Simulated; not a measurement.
# Ba2O6NH3, a composed functional: a self-consistent calculation at fixed positions

Program: an electronic-structure code (development build), plane waves with its own PAW datasets. The cell comes from a database entry, at a slightly scaled volume.

## Input

Lengths are in Å, energies in eV and positions fractional. Keys for the starting density, mixing and convergence are left out.

```yaml
crystal:
  lattice:
    - [3.478292, 6.024577, 0.0]
    - [-3.478292, 6.024577, 0.0]
    - [0.0, 0.0, 3.830155]
  atoms:
    - { symbol: Ba, position: [0.3333, 0.3334, 0.0] }
    - { symbol: Ba, position: [0.6667, 0.6666, 0.0] }
    - { symbol: O, position: [0.1796, 0.0, 0.0] }
    - { symbol: O, position: [0.0, 0.8204, 0.0] }
    - { symbol: O, position: [0.8204, 0.1796, 0.0] }
    - { symbol: "N", position: [0.0, 0.0, 0.0] }
    - { symbol: O, position: [0.4486, 0.5514, 0.5] }
    - { symbol: O, position: [0.5514, 0.0, 0.5] }
    - { symbol: O, position: [0.0, 0.4486, 0.5] }
    - { symbol: H, position: [0.308161, 0.691839, 0.5] }
    - { symbol: H, position: [0.691839, 0.0, 0.5] }
    - { symbol: H, position: [0.0, 0.308161, 0.5] }
kpoints:
  mp_grid: { grid: [3, 3, 5], shift: [0.0, 0.0, 0.5] }
magnetization:
  spin_polarized: false
scf:
  occupations: { method: fermi_dirac }
  lower_state_search: "off"
hamiltonian:
  pseudopotentials: { kind: paw }
  xc: { exchange: { b88: 0.49, rpw86: 0.51 }, correlation: lyp }
basis:
  ecutwfc: 420
```

## Result

- Free energy: -15838.3820 eV per cell, -1319.8652 eV per atom (its zero depends on the PAW datasets)
- Energy extrapolated to zero smearing: -15838.3820 eV per cell
- Valence electrons: 64
- k-points at the start of the run: 12
- Spin: not polarised

Electrons near each atom are the smooth valence density's integral over a sphere (radii in Å: Ba 1.40, O 0.95, N 1.02, H 0.66). The spheres may overlap, only waves up to 11 Å⁻¹ are summed, and the values aren't ionic charges.

| Atom | Electrons |
|---|---|
| Ba 1 | 7.36 |
| Ba 2 | 7.36 |
| O 3 | 5.99 |
| O 4 | 5.99 |
| O 5 | 5.99 |
| N 6 | 6.76 |
| O 7 | 5.81 |
| O 8 | 5.81 |
| O 9 | 5.81 |
| H 10 | 1.04 |
| H 11 | 1.04 |
| H 12 | 1.04 |

Long-wave Fourier components of the smooth valence density, as its integral over the cell times exp(-iG·r), in electrons:

| h k l | d, Å | Re | Im |
|---|---|---|---|
| 0 1 0 | 6.025 | 2.31 | 0.00 |
| 1 0 0 | 6.025 | 2.32 | 0.00 |
| 1 1 0 | 6.025 | 2.32 | 0.00 |
| 0 0 1 | 3.830 | 11.0 | 0.00 |
| 1 2 0 | 3.478 | 6.68 | 2.74 |
| 1 -1 0 | 3.478 | 6.68 | 2.74 |
| 2 1 0 | 3.478 | 6.68 | -2.74 |
| 0 1 1 | 3.232 | 12.0 | 0.00 |
| 0 1 -1 | 3.232 | 12.0 | 0.00 |
| 1 0 1 | 3.232 | 12.0 | 0.00 |
| 1 0 -1 | 3.232 | 12.0 | 0.00 |
| 1 1 1 | 3.232 | 12.0 | 0.00 |
| 1 1 -1 | 3.232 | 12.0 | 0.00 |
| 0 2 0 | 3.012 | 9.81 | 0.00 |

This state isn't known to be the ground state.
